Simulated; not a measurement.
# Ge2YbRu2, a composed functional: a self-consistent calculation at fixed positions

Program: an electronic-structure code (development build), plane waves with its own PAW datasets. The cell is a known structure type with other elements put in, then strained and with its atoms displaced. It was generated, and needn't be a real material.

## Input

Lengths are in Å, energies in eV and positions fractional. Keys for the starting density, mixing and convergence are left out.

```yaml
crystal:
  lattice:
    - [-0.001161, 4.067807, 0.017388]
    - [4.084911, -0.001161, -0.00639]
    - [2.049792, 2.011781, -5.116832]
  atoms:
    - { symbol: Ge, position: [0.406332, 0.372776, 0.26713] }
    - { symbol: Ge, position: [0.655163, 0.649341, 0.749038] }
    - { symbol: Yb, position: [0.009735, 0.942782, 0.001475] }
    - { symbol: Ru, position: [0.732133, 0.242741, 0.488182] }
    - { symbol: Ru, position: [0.22182, 0.774434, 0.505103] }
kpoints:
  mp_grid: { grid: [3, 3, 2], shift: [0, 0, 0] }
magnetization:
  spin_polarized: false
scf:
  occupations: { method: fermi_dirac, width: 0.0362 }
hamiltonian:
  pseudopotentials: { kind: paw }
  xc:
    exchange: pbe
    correlation: pbe
    exx: { coeff: 0.242, omega: 0.268 }
basis:
  ecutwfc: 420
```

## Result

The hybrid ran on the mesh above. Its free energy and density were then corrected to a 5×5×4 mesh, by adding the change that a PBE run showed between the two meshes.

- Free energy: -34147.4599 eV per cell, -6829.4920 eV per atom (its zero depends on the PAW datasets)
- Valence electrons: 84
- k-points at the start of the run: 10
- Spin: not polarised

Electrons near each atom are the smooth valence density's integral over a sphere (radii in Å: Ge 1.40, Yb 1.40, Ru 1.40). The spheres may overlap, only waves up to 11 Å⁻¹ are summed, and the values aren't ionic charges.

| Atom | Electrons |
|---|---|
| Ge 1 | 13.93 |
| Ge 2 | 13.68 |
| Yb 3 | 22.13 |
| Ru 4 | 15.67 |
| Ru 5 | 15.58 |

Long-wave Fourier components of the smooth valence density, as its integral over the cell times exp(-iG·r), in electrons:

| h k l | d, Å | Re | Im |
|---|---|---|---|
| 0 0 1 | 5.122 | -7.52 | -0.69 |
| 0 1 1 | 3.798 | -1.78 | 8.44 |
| 1 0 0 | 3.792 | 4.18 | 1.93 |
| 0 1 0 | 3.790 | 5.69 | 7.42 |
| 1 0 1 | 3.770 | 5.06 | 2.23 |
| 1 -1 0 | 2.883 | 15.3 | -12.7 |
| 1 1 1 | 2.882 | 15.0 | -3.36 |
| 1 0 -1 | 2.626 | 26.8 | -2.87 |
| 0 1 2 | 2.624 | 30.6 | 2.82 |
| 0 1 -1 | 2.616 | 27.6 | 5.27 |
| 1 0 2 | 2.604 | 27.1 | -5.49 |
| 0 0 2 | 2.561 | 13.6 | 2.20 |
| 1 -1 -1 | 2.521 | 29.6 | -3.08 |
| 1 1 0 | 2.515 | 28.6 | 6.18 |

This state isn't known to be the ground state.
